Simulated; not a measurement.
# Pb2Ti2O6, r2SCAN +U: a self-consistent calculation at fixed positions

Program: an electronic-structure code (development build), plane waves with its own PAW datasets. The cell matches entry 9011192 of the Crystallography Open Database, at 1.005 times its volume per atom.

## Input

Lengths are in Å, energies in eV and positions fractional. Keys for the starting density, mixing and convergence are left out.

```yaml
crystal:
  lattice:
    - [3.91092164, 0.0, 4.16230227]
    - [0.0, 3.91092164, 0.0]
    - [3.91092164, 0.0, -4.16230227]
  atoms:
    - { symbol: Pb, position: [0.0, 0.0, 0.0] }
    - { symbol: Pb, position: [0.5, 0.0, 0.5] }
    - { symbol: Ti, position: [0.0195, 0.5, 0.4805] }
    - { symbol: Ti, position: [0.5195, 0.5, 0.9805] }
    - { symbol: O, position: [0.307, 0.5, 0.193] }
    - { symbol: O, position: [0.807, 0.5, 0.693] }
    - { symbol: O, position: [0.0585, 0.0, 0.4415] }
    - { symbol: O, position: [0.5585, 0.0, 0.9415] }
    - { symbol: O, position: [0.3085, 0.5, 0.6915] }
    - { symbol: O, position: [0.8085, 0.5, 0.1915] }
kpoints:
  mp_grid: { grid: [3, 5, 3], shift: [0.0, 0.0, 0.0] }
magnetization:
  spin_polarized: true
scf:
  occupations: { method: cold, width: 0.1616 }
hamiltonian:
  pseudopotentials: { kind: paw }
  xc: r2scan
  hubbard:
    projectors: all-electron-ortho-atomic
    sites: [{ species: Ti, l: d, u: 3.14, j: 0.72 }]
basis:
  ecutwfc: 500
```

## Result

- Free energy: -32267.6793 eV per cell, -3226.7679 eV per atom (its zero depends on the PAW datasets)
- Energy extrapolated to zero smearing: -32267.6793 eV per cell
- Valence electrons: 88
- k-points at the start of the run: 12
- Spin: collinear, with every site's spin moment under 0.01 μB

Electrons near each atom are the smooth valence density's integral over a sphere (radii in Å: Pb 1.40, Ti 1.40, O 0.95). The spheres may overlap, only waves up to 11 Å⁻¹ are summed, and the values aren't ionic charges.

| Atom | Electrons |
|---|---|
| Pb 1 | 11.82 |
| Pb 2 | 11.82 |
| Ti 3 | 11.90 |
| Ti 4 | 11.90 |
| O 5 | 5.74 |
| O 6 | 5.74 |
| O 7 | 5.76 |
| O 8 | 5.76 |
| O 9 | 5.76 |
| O 10 | 5.76 |

Long-wave Fourier components of the smooth valence density, as its integral over the cell times exp(-iG·r), in electrons:

| h k l | d, Å | Re | Im |
|---|---|---|---|
| 1 0 -1 | 4.162 | -5.30 | 11.3 |
| 0 1 0 | 3.911 | -8.57 | 0.00 |
| 1 0 1 | 3.911 | -8.57 | 0.00 |
| 0 0 2 | 2.850 | 20.8 | -2.42 |
| 1 1 -1 | 2.850 | 20.8 | 2.42 |
| 1 -1 -1 | 2.850 | 20.8 | 2.42 |
| 2 0 0 | 2.850 | 20.8 | 2.42 |
| 1 1 1 | 2.765 | 18.3 | 0.00 |
| 1 -1 1 | 2.765 | 18.3 | 0.00 |
| 0 1 2 | 2.303 | 16.2 | 12.0 |
| 0 1 -2 | 2.303 | 16.2 | -12.0 |
| 2 1 0 | 2.303 | 16.2 | -12.0 |
| 2 -1 0 | 2.303 | 16.2 | -12.0 |
| 2 0 -2 | 2.081 | 20.1 | -24.0 |

This state isn't known to be the ground state.
